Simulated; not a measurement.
# InBi, r2SCAN: a self-consistent calculation at fixed positions

Program: an electronic-structure code (development build), plane waves with its own PAW datasets. The cell is a known structure type with other elements put in, at an estimated volume. It was generated, and needn't be a real material.

## Input

Lengths are in Å, energies in eV and positions fractional. Keys for the starting density, mixing and convergence are left out.

```yaml
crystal:
  lattice:
    - [3.700056, 0.0, 0.0]
    - [-1.850028, 3.20435, 0.0]
    - [-1.850028, 1.068117, 4.546687]
  atoms:
    - { symbol: In, position: [0.5, 0.5, 0.5] }
    - { symbol: Bi, position: [0.0, 0.0, 0.0] }
kpoints:
  mp_grid: { grid: [6, 6, 4], shift: [0.0, 0.0, 0.5] }
magnetization:
  spin_polarized: false
scf:
  occupations: { method: fermi_dirac }
  lower_state_search: "off"
hamiltonian:
  pseudopotentials: { kind: paw }
  xc: r2scan
basis:
  ecutwfc: 500
```

## Result

- Free energy: -18022.4486 eV per cell, -9011.2243 eV per atom (its zero depends on the PAW datasets)
- Energy extrapolated to zero smearing: -18022.4336 eV per cell
- Valence electrons: 28
- k-points at the start of the run: 42
- Spin: not polarised

Electrons near each atom are the smooth valence density's integral over a sphere (radii in Å: In 1.40, Bi 1.40). The spheres may overlap, only waves up to 11 Å⁻¹ are summed, and the values aren't ionic charges.

| Atom | Electrons |
|---|---|
| In 1 | 11.44 |
| Bi 2 | 12.86 |

Long-wave Fourier components of the smooth valence density, as its integral over the cell times exp(-iG·r), in electrons:

| h k l | d, Å | Re | Im |
|---|---|---|---|
| 0 0 1 | 4.547 | 1.10 | 0.00 |
| 0 1 0 | 3.119 | 0.40 | 0.00 |
| 1 0 0 | 3.119 | 0.40 | 0.00 |
| 1 -1 -1 | 3.119 | 0.41 | 0.00 |
| 0 1 1 | 2.900 | 14.9 | 0.00 |
| 1 0 -1 | 2.900 | 14.9 | 0.00 |
| 1 -1 0 | 2.900 | 14.9 | 0.00 |
| 0 1 -1 | 2.335 | 11.5 | 0.00 |
| 1 0 1 | 2.335 | 11.5 | 0.00 |
| 1 -1 -2 | 2.335 | 11.5 | 0.00 |
| 0 0 2 | 2.273 | 11.0 | 0.00 |
| 0 1 2 | 2.077 | -0.33 | 0.00 |
| 1 -1 1 | 2.077 | -0.32 | 0.00 |
| 1 0 -2 | 2.077 | -0.33 | 0.00 |

This state isn't known to be the ground state.
